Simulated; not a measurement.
# CoCeGe3Be, PBE: a self-consistent calculation at fixed positions

Program: an electronic-structure code (development build), plane waves with its own PAW datasets. The cell is a crystal's, with a point defect. It was generated, and needn't be a real material.

## Input

Lengths are in Å, energies in eV and positions fractional. Keys for the starting density, mixing and convergence are left out.

```yaml
crystal:
  lattice:
    - [-0.001579, 4.498895, 0.000352]
    - [4.49653, -0.001579, 0.000546]
    - [2.246854, 2.248257, -5.115646]
  atoms:
    - { symbol: Co, position: [0.020489, 0.993962, 0.998825] }
    - { symbol: Ce, position: [0.324575, 0.323674, 0.356662] }
    - { symbol: Ge, position: [0.755408, 0.804599, 0.466057] }
    - { symbol: Ge, position: [0.597224, 0.11528, 0.812941] }
    - { symbol: Ge, position: [0.090945, 0.608153, 0.804764] }
    - { symbol: Be, position: [0.702089, 0.537492, 0.798976] }
kpoints:
  mp_grid: { grid: [5, 5, 4], shift: [0.0, 0.0, 0.5] }
magnetization:
  spin_polarized: false
scf:
  occupations: { method: gaussian, width: 0.0254 }
  lower_state_search: "off"
hamiltonian:
  pseudopotentials: { kind: paw }
  xc: pbe
basis:
  ecutwfc: 420
```

## Result

- Free energy: -24677.4495 eV per cell, -4112.9082 eV per atom (its zero depends on the PAW datasets)
- Energy extrapolated to zero smearing: -24677.4488 eV per cell
- Valence electrons: 73
- k-points at the start of the run: 50
- Spin: not polarised

Electrons near each atom are the smooth valence density's integral over a sphere (radii in Å: Co 1.39, Ce 1.40, Ge 1.40, Be 1.31). The spheres may overlap, only waves up to 11 Å⁻¹ are summed, and the values aren't ionic charges.

| Atom | Electrons |
|---|---|
| Co 1 | 16.78 |
| Ce 2 | 9.33 |
| Ge 3 | 13.27 |
| Ge 4 | 13.19 |
| Ge 5 | 13.27 |
| Be 6 | 3.55 |

Long-wave Fourier components of the smooth valence density, as its integral over the cell times exp(-iG·r), in electrons:

| h k l | d, Å | Re | Im |
|---|---|---|---|
| 0 0 1 | 5.116 | 7.43 | 14.9 |
| 1 0 0 | 4.119 | 11.5 | 4.70 |
| 1 0 1 | 4.118 | 11.7 | -5.72 |
| 0 1 0 | 4.117 | 13.7 | 4.86 |
| 0 1 1 | 4.116 | 9.91 | -6.19 |
| 1 -1 0 | 3.182 | 7.87 | -2.12 |
| 1 1 1 | 3.179 | 8.80 | -1.23 |
| 1 0 -1 | 2.718 | 13.6 | -9.47 |
| 0 1 -1 | 2.718 | 10.8 | -6.06 |
| 1 0 2 | 2.718 | 10.6 | 5.34 |
| 0 1 2 | 2.717 | 16.5 | 8.69 |
| 1 -1 1 | 2.702 | -2.52 | -26.8 |
| 1 -1 -1 | 2.702 | -8.43 | 15.6 |
| 1 1 0 | 2.701 | -3.79 | 22.1 |

This state isn't known to be the ground state.
